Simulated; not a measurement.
# Cs2S4Ag6, r2SCAN: a self-consistent calculation at fixed positions

Program: an electronic-structure code (development build), plane waves with its own PAW datasets. The cell is a known structure type with other elements put in, at an estimated volume, with no exact symmetry. It was generated, and needn't be a real material.

## Input

Lengths are in Å, energies in eV and positions fractional. Keys for the starting density, mixing and convergence are left out.

```yaml
crystal:
  lattice:
    - [0.02193338, 4.34718477, 0.01410963]
    - [8.13387873, -2.13257724, -0.06026026]
    - [3.58802963, -0.00917335, -8.18483715]
  atoms:
    - { symbol: Cs, position: [0.135806, 0.272901, 0.958585] }
    - { symbol: Cs, position: [0.864036, 0.724906, 0.040417] }
    - { symbol: S, position: [0.196676, 0.382245, 0.319634] }
    - { symbol: S, position: [0.803633, 0.611761, 0.683698] }
    - { symbol: Ag, position: [0.594441, 0.192446, 0.351383] }
    - { symbol: Ag, position: [0.417142, 0.812457, 0.644161] }
    - { symbol: Ag, position: [0.674722, 0.375729, 0.572686] }
    - { symbol: Ag, position: [0.31075, 0.61755, 0.427792] }
    - { symbol: Ag, position: [0.067629, 0.115298, 0.601989] }
    - { symbol: Ag, position: [0.950098, 0.886469, 0.397151] }
    - { symbol: S, position: [0.516101, 0.039483, 0.763911] }
    - { symbol: S, position: [0.477193, 0.959272, 0.233829] }
kpoints:
  mp_grid: { grid: [4, 3, 3], shift: [0.0, 0.5, 0.5] }
magnetization:
  spin_polarized: false
scf:
  occupations: { method: gaussian, width: 0.0447 }
  lower_state_search: "off"
hamiltonian:
  pseudopotentials: { kind: paw }
  xc: r2scan
basis:
  ecutwfc: 500
```

## Result

- Free energy: -60624.7977 eV per cell, -5052.0665 eV per atom (its zero depends on the PAW datasets)
- Energy extrapolated to zero smearing: -60624.7977 eV per cell
- Valence electrons: 156
- k-points at the start of the run: 19
- Spin: not polarised

Electrons near each atom are the smooth valence density's integral over a sphere (radii in Å: Cs 1.40, S 1.32, Ag 1.40). The spheres may overlap, only waves up to 11 Å⁻¹ are summed, and the values aren't ionic charges.

| Atom | Electrons |
|---|---|
| Cs 1 | 6.69 |
| Cs 2 | 6.69 |
| S 3 | 5.33 |
| S 4 | 5.30 |
| Ag 5 | 18.07 |
| Ag 6 | 18.06 |
| Ag 7 | 18.07 |
| Ag 8 | 18.06 |
| Ag 9 | 18.11 |
| Ag 10 | 18.09 |
| S 11 | 5.37 |
| S 12 | 5.35 |

Long-wave Fourier components of the smooth valence density, as the integral over the cell of the density times exp(-iG·r), in electrons:

| h k l | d, Å | Re | Im |
|---|---|---|---|
| 0 0 1 | 8.161 | -71.2 | -0.23 |
| 0 1 0 | 7.438 | 14.1 | -1.01 |
| 0 1 1 | 7.131 | -5.47 | 0.74 |
| 0 1 -1 | 4.636 | -1.83 | 0.25 |
| 0 1 2 | 4.416 | -14.5 | -0.35 |
| 1 0 0 | 4.186 | -8.98 | -1.38 |
| 1 -1 0 | 4.159 | -4.47 | -1.40 |
| 0 0 2 | 4.080 | 14.1 | -0.19 |
| 0 2 1 | 4.067 | -1.42 | -0.58 |
| 1 -1 -1 | 3.900 | 6.75 | -0.25 |
| 1 0 1 | 3.900 | 9.45 | 0.24 |
| 0 2 0 | 3.719 | -16.5 | 0.64 |
| 1 0 -1 | 3.571 | 5.98 | 2.52 |
| 0 2 2 | 3.566 | 2.66 | 0.62 |

This state isn't known to be the ground state.
